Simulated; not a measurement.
# Se4Lu4, r2SCAN: a self-consistent calculation at fixed positions

Program: an electronic-structure code (development build), plane waves with its own PAW datasets. The cell is strained, with displaced atoms. It was generated, and needn't be a real material.

## Input

Lengths are in Å, energies in eV and positions fractional. Keys for the starting density, mixing and convergence are left out.

```yaml
crystal:
  lattice:
    - [-5.681189, -0.027188, -0.062208]
    - [0.062208, 0.035384, 5.610309]
    - [-2.782303, 5.614103, 2.809435]
  atoms:
    - { symbol: Se, position: [0.323313, 0.311269, 0.464708] }
    - { symbol: Se, position: [0.787559, 0.785135, 0.496297] }
    - { symbol: Se, position: [0.960813, 0.418125, 0.048497] }
    - { symbol: Se, position: [0.544922, 0.974444, 0.060476] }
    - { symbol: Lu, position: [0.082319, 0.924866, 0.007399] }
    - { symbol: Lu, position: [0.520155, 0.515439, 0.9611] }
    - { symbol: Lu, position: [0.223652, 0.765597, 0.50049] }
    - { symbol: Lu, position: [0.74612, 0.247549, 0.478812] }
kpoints:
  mp_grid: { grid: [4, 4, 3], shift: [0.0, 0.5, 0.0] }
magnetization:
  spin_polarized: false
scf:
  occupations: { method: fermi_dirac }
  lower_state_search: "off"
hamiltonian:
  pseudopotentials: { kind: paw }
  xc: r2scan
basis:
  ecutwfc: 500
```

## Result

- Free energy: -80898.5842 eV per cell, -10112.3230 eV per atom (its zero depends on the PAW datasets)
- Energy extrapolated to zero smearing: -80898.5039 eV per cell
- Valence electrons: 164
- k-points at the start of the run: 24
- Spin: not polarised

Electrons near each atom are the smooth valence density's integral over a sphere (radii in Å: Se 1.40, Lu 1.40). The spheres may overlap, only waves up to 11 Å⁻¹ are summed, and the values aren't ionic charges.

| Atom | Electrons |
|---|---|
| Se 1 | 15.33 |
| Se 2 | 15.45 |
| Se 3 | 15.35 |
| Se 4 | 15.30 |
| Lu 5 | 22.88 |
| Lu 6 | 22.92 |
| Lu 7 | 23.09 |
| Lu 8 | 23.18 |

Long-wave Fourier components of the smooth valence density, as its integral over the cell times exp(-iG·r), in electrons:

| h k l | d, Å | Re | Im |
|---|---|---|---|
| 0 0 1 | 5.609 | -1.79 | -11.5 |
| 1 0 0 | 5.087 | -2.48 | 0.65 |
| 1 0 1 | 5.048 | 0.01 | -6.41 |
| 0 1 1 | 5.042 | -7.53 | -0.19 |
| 0 1 0 | 4.992 | -0.34 | 7.81 |
| 1 -1 0 | 4.035 | -6.76 | -14.8 |
| 1 1 1 | 3.948 | -0.46 | -18.4 |
| 1 -1 -1 | 3.300 | 17.6 | -12.9 |
| 1 -1 1 | 3.252 | 21.4 | 8.51 |
| 1 1 2 | 3.232 | 30.4 | 25.1 |
| 1 1 0 | 3.225 | 33.6 | 4.26 |
| 1 0 -1 | 3.137 | -3.06 | 0.98 |
| 0 1 2 | 3.130 | 7.51 | -5.12 |
| 1 0 2 | 3.110 | 2.50 | -11.3 |

This state isn't known to be the ground state.
